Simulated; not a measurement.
# Au2S12Ca, r2SCAN: a self-consistent calculation at fixed positions

Program: an electronic-structure code (development build), plane waves with its own PAW datasets. The cell is a known structure type with other elements put in, at an estimated volume. It was generated, and needn't be a real material.

## Input

Lengths are in Å, energies in eV and positions fractional. Keys for the starting density, mixing and convergence are left out.

```yaml
crystal:
  lattice:
    - [5.848767, 0.0, 0.0]
    - [0.0, 5.848767, 0.0]
    - [0.0, 0.0, 9.821361]
  atoms:
    - { symbol: Au, position: [0.0, 0.5, 0.278] }
    - { symbol: Au, position: [0.5, 0.0, 0.722] }
    - { symbol: S, position: [0.262, 0.762, 0.278] }
    - { symbol: S, position: [0.762, 0.738, 0.722] }
    - { symbol: S, position: [0.738, 0.238, 0.278] }
    - { symbol: S, position: [0.238, 0.262, 0.722] }
    - { symbol: S, position: [0.0, 0.5, 0.057] }
    - { symbol: S, position: [0.5, 0.0, 0.943] }
    - { symbol: S, position: [0.0, 0.5, 0.499] }
    - { symbol: S, position: [0.5, 0.0, 0.501] }
    - { symbol: Ca, position: [0.0, 0.0, 0.0] }
    - { symbol: S, position: [0.262, 0.238, 0.278] }
    - { symbol: S, position: [0.238, 0.738, 0.722] }
    - { symbol: S, position: [0.738, 0.762, 0.278] }
    - { symbol: S, position: [0.762, 0.262, 0.722] }
kpoints:
  mp_grid: { grid: [3, 3, 2], shift: [0.0, 0.0, 0.5] }
magnetization:
  spin_polarized: false
scf:
  occupations: { method: fermi_dirac, width: 0.131 }
  lower_state_search: "off"
hamiltonian:
  pseudopotentials: { kind: paw }
  xc: r2scan
basis:
  ecutwfc: 500
```

## Result

- Free energy: -39003.7799 eV per cell, -2600.2520 eV per atom (its zero depends on the PAW datasets)
- Energy extrapolated to zero smearing: -39003.3884 eV per cell
- Valence electrons: 120
- k-points at the start of the run: 3
- Spin: not polarised

Electrons near each atom are the smooth valence density's integral over a sphere (radii in Å: Au 1.40, S 1.32, Ca 1.40). The spheres may overlap, only waves up to 11 Å⁻¹ are summed, and the values aren't ionic charges.

| Atom | Electrons |
|---|---|
| Au 1 | 19.18 |
| Au 2 | 19.18 |
| S 3 | 5.28 |
| S 4 | 5.28 |
| S 5 | 5.28 |
| S 6 | 5.28 |
| S 7 | 5.42 |
| S 8 | 5.42 |
| S 9 | 5.26 |
| S 10 | 5.26 |
| Ca 11 | 8.26 |
| S 12 | 5.28 |
| S 13 | 5.28 |
| S 14 | 5.28 |
| S 15 | 5.28 |

Long-wave Fourier components of the smooth valence density, as its integral over the cell times exp(-iG·r), in electrons:

| h k l | d, Å | Re | Im |
|---|---|---|---|
| 0 0 1 | 9.821 | -5.44 | 0.00 |
| 0 1 0 | 5.849 | 7.98 | 0.00 |
| 1 0 0 | 5.849 | 7.98 | 0.00 |
| 0 1 1 | 5.025 | 7.49 | 31.3 |
| 0 1 -1 | 5.025 | 7.49 | -31.3 |
| 1 0 1 | 5.025 | 7.49 | -31.3 |
| 1 0 -1 | 5.025 | 7.49 | 31.3 |
| 0 0 2 | 4.911 | -38.2 | 0.00 |
| 1 1 0 | 4.136 | -37.1 | 0.00 |
| 1 -1 0 | 4.136 | -37.1 | 0.00 |
| 1 1 1 | 3.812 | 11.6 | 0.00 |
| 1 1 -1 | 3.812 | 11.6 | 0.00 |
| 1 -1 1 | 3.812 | 11.6 | 0.00 |
| 1 -1 -1 | 3.812 | 11.6 | 0.00 |

This state isn't known to be the ground state.
